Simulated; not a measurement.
# NiPbF6, r2SCAN: a self-consistent calculation at fixed positions

Program: an electronic-structure code (development build), plane waves with its own PAW datasets. The cell is a slab in vacuum. It was generated, and needn't be a real material.

## Input

Lengths are in Å, energies in eV and positions fractional. Keys for the starting density, mixing and convergence are left out.

```yaml
crystal:
  lattice:
    - [5.363209, 0.0, 0.0]
    - [-0.016443, 7.943461, 0.0]
    - [0.0, 0.0, 13.770138]
  atoms:
    - { symbol: Ni, position: [0.233803, 0.732201, 0.103645] }
    - { symbol: Pb, position: [0.22182, 0.245026, 0.105751] }
    - { symbol: F, position: [0.910867, 0.34386, 0.032479] }
    - { symbol: F, position: [0.474119, 0.453355, 0.085596] }
    - { symbol: F, position: [0.832558, 0.641511, 0.179006] }
    - { symbol: F, position: [0.574014, 0.11238, 0.178032] }
    - { symbol: F, position: [0.0449, 0.001266, 0.119183] }
    - { symbol: F, position: [0.597513, 0.846737, 0.036971] }
kpoints:
  mp_grid: { grid: [4, 3, 1], shift: [0.5, 0.5, 0.0] }
magnetization:
  spin_polarized: false
scf:
  occupations: { method: fermi_dirac, width: 0.1198 }
  lower_state_search: "off"
hamiltonian:
  pseudopotentials: { kind: paw }
  xc: r2scan
basis:
  ecutwfc: 500
```

## Result

- Free energy: -22613.3309 eV per cell, -2826.6664 eV per atom (its zero depends on the PAW datasets)
- Energy extrapolated to zero smearing: -22613.0698 eV per cell
- Valence electrons: 74
- k-points at the start of the run: 6
- Spin: not polarised

Electrons near each atom are the smooth valence density's integral over a sphere (radii in Å: Ni 1.38, Pb 1.40, F 0.96). The spheres may overlap, only waves up to 11 Å⁻¹ are summed, and the values aren't ionic charges.

| Atom | Electrons |
|---|---|
| Ni 1 | 16.44 |
| Pb 2 | 11.75 |
| F 3 | 6.61 |
| F 4 | 6.59 |
| F 5 | 6.49 |
| F 6 | 6.53 |
| F 7 | 6.61 |
| F 8 | 6.50 |

Long-wave Fourier components of the smooth valence density, as its integral over the cell times exp(-iG·r), in electrons:

| h k l | d, Å | Re | Im |
|---|---|---|---|
| 0 0 1 | 13.770 | 55.1 | -42.7 |
| 0 1 0 | 7.944 | -0.15 | 3.51 |
| 0 0 2 | 6.885 | 14.7 | -56.4 |
| 0 1 1 | 6.881 | 1.41 | 1.09 |
| 0 1 -1 | 6.881 | -3.99 | 3.84 |
| 1 0 0 | 5.363 | 0.79 | -12.9 |
| 0 1 2 | 5.203 | 0.56 | -0.63 |
| 0 1 -2 | 5.203 | -7.41 | 0.58 |
| 1 0 1 | 4.997 | -7.28 | -12.3 |
| 1 0 -1 | 4.997 | 8.87 | -11.2 |
| 0 0 3 | 4.590 | -16.5 | -39.8 |
| 1 -1 0 | 4.449 | -2.90 | 0.50 |
| 1 1 0 | 4.441 | 2.14 | -1.53 |
| 1 -1 1 | 4.234 | -7.58 | 5.45 |

This state isn't known to be the ground state.
